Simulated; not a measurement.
# SrO6GeTe, PBE: a self-consistent calculation at fixed positions

Program: an electronic-structure code (development build), plane waves with its own PAW datasets. The cell is strained, with displaced atoms. It was generated, and needn't be a real material.

## Input

Lengths are in Å, energies in eV and positions fractional. Keys for the starting density, mixing and convergence are left out.

```yaml
crystal:
  lattice:
    - [2.614424, 4.494169, -0.008394]
    - [-2.722494, 4.556563, 0.064306]
    - [-0.077554, 0.034437, 5.481939]
  atoms:
    - { symbol: Sr, position: [0.985726, 0.028391, 0.01186] }
    - { symbol: O, position: [0.367166, 0.648193, 0.319564] }
    - { symbol: O, position: [0.974567, 0.374094, 0.305855] }
    - { symbol: O, position: [0.630794, 0.006851, 0.320338] }
    - { symbol: O, position: [0.970903, 0.643654, 0.665144] }
    - { symbol: O, position: [0.596959, 0.378661, 0.737036] }
    - { symbol: O, position: [0.408035, 0.962146, 0.69595] }
    - { symbol: Ge, position: [0.688384, 0.668066, 0.51998] }
    - { symbol: Te, position: [0.335838, 0.329582, 0.482141] }
kpoints:
  mp_grid: { grid: [4, 4, 4], shift: [0.5, 0.0, 0.5] }
magnetization:
  spin_polarized: false
scf:
  occupations: { method: fermi_dirac }
  lower_state_search: "off"
hamiltonian:
  pseudopotentials: { kind: paw }
  xc: pbe
basis:
  ecutwfc: 420
```

## Result

- Free energy: -18223.0577 eV per cell, -2024.7842 eV per atom (its zero depends on the PAW datasets)
- Energy extrapolated to zero smearing: -18223.0577 eV per cell
- Valence electrons: 76
- k-points at the start of the run: 32
- Spin: not polarised

Electrons near each atom are the smooth valence density's integral over a sphere (radii in Å: Sr 1.40, O 0.95, Ge 1.40, Te 1.40). The spheres may overlap, only waves up to 11 Å⁻¹ are summed, and the values aren't ionic charges.

| Atom | Electrons |
|---|---|
| Sr 1 | 8.00 |
| O 2 | 5.68 |
| O 3 | 5.69 |
| O 4 | 5.77 |
| O 5 | 5.87 |
| O 6 | 5.64 |
| O 7 | 5.69 |
| Ge 8 | 14.74 |
| Te 9 | 14.69 |

Long-wave Fourier components of the smooth valence density, as the integral over the cell of the density times exp(-iG·r), in electrons:

| h k l | d, Å | Re | Im |
|---|---|---|---|
| 0 0 1 | 5.480 | -29.1 | -0.12 |
| 0 1 0 | 4.643 | -8.25 | 0.23 |
| 1 0 0 | 4.549 | -9.32 | 2.81 |
| 1 1 0 | 4.524 | -9.93 | 0.43 |
| 0 1 1 | 3.596 | 12.8 | -3.99 |
| 1 0 -1 | 3.531 | 17.4 | 2.42 |
| 1 1 1 | 3.510 | 20.7 | -2.86 |
| 0 1 -1 | 3.491 | 18.8 | -2.62 |
| 1 0 1 | 3.470 | 12.2 | -2.82 |
| 1 1 -1 | 3.469 | 18.6 | -0.80 |
| 0 0 2 | 2.740 | 3.10 | 1.15 |
| 1 -1 0 | 2.667 | 8.72 | -0.09 |
| 1 2 0 | 2.652 | 10.7 | -2.29 |
| 2 1 0 | 2.600 | 8.62 | -5.10 |

This state isn't known to be the ground state.
